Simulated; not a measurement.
# Li4Si2Ba2, PBEsol: a self-consistent calculation at fixed positions

Program: an electronic-structure code (development build), plane waves with its own PAW datasets. The cell is a slab in vacuum. It was generated, and needn't be a real material.

## Input

Lengths are in Å, energies in eV and positions fractional. Keys for the starting density, mixing and convergence are left out.

```yaml
crystal:
  lattice:
    - [6.748866, 0.0, 0.0]
    - [0.118006, 6.532312, 0.0]
    - [0.0, 0.0, 13.849618]
  atoms:
    - { symbol: Li, position: [0.243821, 0.597908, 0.085632] }
    - { symbol: Li, position: [0.744048, 0.584792, 0.093375] }
    - { symbol: Li, position: [0.238066, 0.39052, 0.260928] }
    - { symbol: Li, position: [0.742222, 0.382091, 0.261523] }
    - { symbol: Si, position: [0.501157, 0.305066, 0.091254] }
    - { symbol: Si, position: [0.994943, 0.668647, 0.26268] }
    - { symbol: Ba, position: [0.997694, 0.104858, 0.085187] }
    - { symbol: Ba, position: [0.478903, 0.868822, 0.269581] }
kpoints:
  mp_grid: { grid: [3, 3, 1], shift: [0.5, 0.5, 0.0] }
magnetization:
  spin_polarized: false
scf:
  occupations: { method: gaussian, width: 0.0824 }
  lower_state_search: "off"
hamiltonian:
  pseudopotentials: { kind: paw }
  xc: pbesol
basis:
  ecutwfc: 420
```

## Result

- Free energy: -13778.5367 eV per cell, -1722.3171 eV per atom (its zero depends on the PAW datasets)
- Energy extrapolated to zero smearing: -13778.5367 eV per cell
- Valence electrons: 40
- k-points at the start of the run: 5
- Spin: not polarised

Electrons near each atom are the smooth valence density's integral over a sphere (radii in Å: Li 1.40, Si 1.40, Ba 1.40). The spheres may overlap, only waves up to 11 Å⁻¹ are summed, and the values aren't ionic charges.

| Atom | Electrons |
|---|---|
| Li 1 | 2.55 |
| Li 2 | 2.60 |
| Li 3 | 2.62 |
| Li 4 | 2.57 |
| Si 5 | 2.94 |
| Si 6 | 2.95 |
| Ba 7 | 7.32 |
| Ba 8 | 7.32 |

Long-wave Fourier components of the smooth valence density, as the integral over the cell of the density times exp(-iG·r), in electrons:

| h k l | d, Å | Re | Im |
|---|---|---|---|
| 0 0 1 | 13.850 | 14.4 | -28.9 |
| 0 0 2 | 6.925 | -8.91 | -11.7 |
| 1 0 0 | 6.748 | 0.14 | -0.75 |
| 0 1 0 | 6.532 | 0.01 | 0.09 |
| 1 0 1 | 6.066 | 3.14 | 1.88 |
| 1 0 -1 | 6.066 | 4.49 | -1.60 |
| 0 1 1 | 5.908 | 2.56 | -4.27 |
| 0 1 -1 | 5.908 | -2.11 | -5.11 |
| 1 0 2 | 4.833 | 5.49 | -3.49 |
| 1 0 -2 | 4.833 | 4.78 | 4.64 |
| 0 1 2 | 4.752 | -3.42 | -5.12 |
| 0 1 -2 | 4.752 | 5.35 | -5.80 |
| 1 1 0 | 4.736 | 1.09 | -3.89 |
| 1 -1 0 | 4.652 | -0.56 | 2.81 |

This state isn't known to be the ground state.
